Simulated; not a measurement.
# CdRb2Se2O6, PBE: a self-consistent calculation at fixed positions

Program: an electronic-structure code (development build), plane waves with its own PAW datasets. The cell matches entry 1560328 of the Crystallography Open Database, at 0.978 times its volume per atom.

## Input

Lengths are in Å, energies in eV and positions fractional. Keys for the starting density, mixing and convergence are left out.

```yaml
crystal:
  lattice:
    - [5.707205, 0.0, 0.0]
    - [-2.853602, 4.942588, 0.0]
    - [-2.853602, 1.647529, 6.507035]
  atoms:
    - { symbol: Cd, position: [0.0, 0.0, 0.0] }
    - { symbol: Rb, position: [0.8038, 0.1962, 0.4113] }
    - { symbol: Rb, position: [0.1962, 0.8038, 0.5887] }
    - { symbol: Se, position: [0.62695, 0.37305, 0.88075] }
    - { symbol: Se, position: [0.37305, 0.62695, 0.11925] }
    - { symbol: O, position: [0.74441, 0.25559, 0.77203] }
    - { symbol: O, position: [0.74441, 0.71679, 0.77203] }
    - { symbol: O, position: [0.28321, 0.25559, 0.77203] }
    - { symbol: O, position: [0.25559, 0.74441, 0.22797] }
    - { symbol: O, position: [0.71679, 0.74441, 0.22797] }
    - { symbol: O, position: [0.25559, 0.28321, 0.22797] }
kpoints:
  mp_grid: { grid: [4, 4, 3], shift: [0.5, 0.5, 0.5] }
magnetization:
  spin_polarized: false
scf:
  occupations: { method: fermi_dirac }
  lower_state_search: "off"
hamiltonian:
  pseudopotentials: { kind: paw }
  xc: pbe
basis:
  ecutwfc: 420
```

## Result

- Free energy: -29130.7213 eV per cell, -2648.2474 eV per atom (its zero depends on the PAW datasets)
- Energy extrapolated to zero smearing: -29130.7213 eV per cell
- Valence electrons: 106
- k-points at the start of the run: 16
- Spin: not polarised

Electrons near each atom are the smooth valence density's integral over a sphere (radii in Å: Cd 1.40, Rb 1.40, Se 1.40, O 0.95). The spheres may overlap, only waves up to 11 Å⁻¹ are summed, and the values aren't ionic charges.

| Atom | Electrons |
|---|---|
| Cd 1 | 18.66 |
| Rb 2 | 7.47 |
| Rb 3 | 7.47 |
| Se 4 | 17.14 |
| Se 5 | 17.14 |
| O 6 | 5.78 |
| O 7 | 5.77 |
| O 8 | 5.77 |
| O 9 | 5.78 |
| O 10 | 5.77 |
| O 11 | 5.77 |

Long-wave Fourier components of the smooth valence density, as its integral over the cell times exp(-iG·r), in electrons:

| h k l | d, Å | Re | Im |
|---|---|---|---|
| 0 0 1 | 6.507 | 31.2 | 0.00 |
| 0 1 0 | 4.791 | -0.52 | 0.00 |
| 1 0 0 | 4.791 | -0.52 | 0.00 |
| 1 -1 -1 | 4.791 | -0.54 | 0.00 |
| 0 1 1 | 4.410 | 16.5 | 0.00 |
| 1 0 -1 | 4.410 | 16.5 | 0.00 |
| 1 -1 0 | 4.410 | 16.5 | 0.00 |
| 0 1 -1 | 3.473 | -16.3 | 0.00 |
| 1 0 1 | 3.473 | -16.3 | 0.00 |
| 1 -1 -2 | 3.473 | -16.3 | 0.00 |
| 0 0 2 | 3.253 | -7.20 | 0.00 |
| 0 1 2 | 3.064 | 41.1 | 0.00 |
| 1 0 -2 | 3.064 | 41.1 | 0.00 |
| 1 -1 1 | 3.064 | 41.1 | 0.00 |

This state isn't known to be the ground state.
